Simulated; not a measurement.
# In2Te4Ag2, PBE: a self-consistent calculation at fixed positions

Program: an electronic-structure code (development build), plane waves with its own PAW datasets. The cell is strained, with displaced atoms. It was generated, and needn't be a real material.

## Input

Lengths are in Å, energies in eV and positions fractional. Keys for the starting density, mixing and convergence are left out.

```yaml
crystal:
  lattice:
    - [-0.068016, 6.602207, -0.012301]
    - [6.670981, -0.068016, 0.056175]
    - [3.246616, 3.279111, -6.400244]
  atoms:
    - { symbol: In, position: [0.4843, 0.499228, 0.996759] }
    - { symbol: In, position: [0.252893, 0.744287, 0.494788] }
    - { symbol: Te, position: [0.398381, 0.400416, 0.735803] }
    - { symbol: Te, position: [0.6129, 0.119129, 0.260406] }
    - { symbol: Te, position: [0.865199, 0.866583, 0.749309] }
    - { symbol: Te, position: [0.131408, 0.618936, 0.251433] }
    - { symbol: Ag, position: [0.987116, 0.004833, 0.018819] }
    - { symbol: Ag, position: [0.732499, 0.260787, 0.500278] }
kpoints:
  mp_grid: { grid: [3, 3, 3], shift: [0.5, 0.5, 0.0] }
magnetization:
  spin_polarized: false
scf:
  occupations: { method: fermi_dirac }
  lower_state_search: "off"
hamiltonian:
  pseudopotentials: { kind: paw }
  xc: pbe
basis:
  ecutwfc: 420
```

## Result

- Free energy: -54298.5200 eV per cell, -6787.3150 eV per atom (its zero depends on the PAW datasets)
- Energy extrapolated to zero smearing: -54298.5193 eV per cell
- Valence electrons: 128
- k-points at the start of the run: 14
- Spin: not polarised

Electrons near each atom are the smooth valence density's integral over a sphere (radii in Å: In 1.40, Te 1.40, Ag 1.40). The spheres may overlap, only waves up to 11 Å⁻¹ are summed, and the values aren't ionic charges.

| Atom | Electrons |
|---|---|
| In 1 | 11.47 |
| In 2 | 11.44 |
| Te 3 | 14.18 |
| Te 4 | 14.13 |
| Te 5 | 14.09 |
| Te 6 | 14.15 |
| Ag 7 | 17.93 |
| Ag 8 | 18.02 |

Long-wave Fourier components of the smooth valence density, as its integral over the cell times exp(-iG·r), in electrons:

| h k l | d, Å | Re | Im |
|---|---|---|---|
| 0 0 1 | 6.421 | -2.45 | -2.14 |
| 0 1 0 | 5.960 | 2.54 | -4.37 |
| 1 0 1 | 5.879 | 5.98 | -8.41 |
| 0 1 1 | 5.878 | 5.93 | 2.55 |
| 1 0 0 | 5.863 | 0.95 | 7.18 |
| 1 -1 0 | 4.740 | 0.21 | 1.19 |
| 1 1 1 | 4.644 | 0.29 | 0.68 |
| 1 -1 1 | 3.841 | 47.0 | 48.3 |
| 1 -1 -1 | 3.788 | 45.8 | -38.9 |
| 1 1 0 | 3.780 | 47.6 | 46.4 |
| 1 1 2 | 3.747 | 45.8 | -44.4 |
| 0 1 -1 | 3.631 | 8.54 | 9.38 |
| 1 0 2 | 3.598 | 4.74 | 1.89 |
| 1 0 -1 | 3.586 | 11.1 | -2.59 |

This state isn't known to be the ground state.
